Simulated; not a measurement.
# Br15Be4, a composed functional: a self-consistent calculation at fixed positions

Program: an electronic-structure code (development build), plane waves with its own PAW datasets. The cell is a crystal's, with a point defect. It was generated, and needn't be a real material.

## Input

Lengths are in Å, energies in eV and positions fractional. Keys for the starting density, mixing and convergence are left out.

```yaml
crystal:
  lattice:
    - [-0.080097, 8.749733, 7.746652]
    - [4.32359, -4.266674, 3.708933]
    - [4.319858, 4.22476, -3.751276]
  atoms:
    - { symbol: Br, position: [0.17705, 0.602961, 0.372905] }
    - { symbol: Br, position: [0.674593, 0.105551, 0.849738] }
    - { symbol: Br, position: [0.414583, 0.34785, 0.021439] }
    - { symbol: Br, position: [0.899657, 0.859001, 0.546094] }
    - { symbol: Br, position: [0.390586, 0.40954, 0.537879] }
    - { symbol: Br, position: [0.877236, 0.937513, 0.095083] }
    - { symbol: Br, position: [0.418475, 0.933336, 0.63566] }
    - { symbol: Br, position: [0.319543, 0.838407, 0.086946] }
    - { symbol: Br, position: [0.816772, 0.346514, 0.612854] }
    - { symbol: Br, position: [0.086728, 0.554307, 0.841856] }
    - { symbol: Br, position: [0.617393, 0.021445, 0.323285] }
    - { symbol: Br, position: [0.121513, 0.091652, 0.874324] }
    - { symbol: Br, position: [0.621258, 0.599933, 0.423298] }
    - { symbol: Br, position: [0.098045, 0.181364, 0.464234] }
    - { symbol: Br, position: [0.599496, 0.665805, 0.962545] }
    - { symbol: Be, position: [0.06247, 0.831387, 0.208948] }
    - { symbol: Be, position: [0.541267, 0.301472, 0.699557] }
    - { symbol: Be, position: [0.439043, 0.687787, 0.292665] }
    - { symbol: Be, position: [0.949841, 0.201119, 0.815309] }
kpoints:
  mp_grid: { grid: [2, 3, 3], shift: [0.5, 0.0, 0.0] }
magnetization:
  spin_polarized: false
scf:
  occupations: { method: gaussian, width: 0.034 }
  lower_state_search: "off"
hamiltonian:
  pseudopotentials: { kind: paw }
  xc: { exchange: rpbe, correlation: lda }
basis:
  ecutwfc: 420
```

## Result

- Free energy: -42823.7162 eV per cell, -2253.8798 eV per atom (its zero depends on the PAW datasets)
- Energy extrapolated to zero smearing: -42823.7091 eV per cell
- Valence electrons: 113
- k-points at the start of the run: 9
- Spin: not polarised

Electrons near each atom are the smooth valence density's integral over a sphere (radii in Å: Br 1.40, Be 1.31). The spheres may overlap, only waves up to 11 Å⁻¹ are summed, and the values aren't ionic charges.

| Atom | Electrons |
|---|---|
| Br 1 | 5.91 |
| Br 2 | 5.91 |
| Br 3 | 5.98 |
| Br 4 | 5.94 |
| Br 5 | 5.96 |
| Br 6 | 5.94 |
| Br 7 | 5.97 |
| Br 8 | 5.93 |
| Br 9 | 5.91 |
| Br 10 | 5.96 |
| Br 11 | 5.90 |
| Br 12 | 5.98 |
| Br 13 | 5.92 |
| Br 14 | 5.92 |
| Br 15 | 5.92 |
| Be 16 | 0.97 |
| Be 17 | 1.10 |
| Be 18 | 1.09 |
| Be 19 | 1.12 |

Long-wave Fourier components of the smooth valence density, as its integral over the cell times exp(-iG·r), in electrons:

| h k l | d, Å | Re | Im |
|---|---|---|---|
| 1 0 0 | 11.594 | -5.88 | -1.61 |
| 0 0 1 | 6.849 | -5.00 | 5.86 |
| 0 1 0 | 6.842 | 5.94 | 2.43 |
| 1 -1 0 | 6.131 | 5.82 | 9.32 |
| 1 0 1 | 6.074 | -4.38 | 1.92 |
| 2 0 0 | 5.797 | 5.51 | -6.49 |
| 1 0 -1 | 5.735 | 0.46 | -6.52 |
| 1 1 0 | 5.680 | 5.91 | 5.09 |
| 0 1 -1 | 5.607 | -5.22 | 4.29 |
| 1 -1 1 | 5.315 | 4.55 | -5.69 |
| 1 1 -1 | 4.817 | -2.42 | 4.50 |
| 2 -1 0 | 4.626 | 0.48 | 3.90 |
| 2 0 1 | 4.575 | -2.21 | 1.06 |
| 0 1 1 | 4.321 | 14.5 | 2.04 |

This state isn't known to be the ground state.
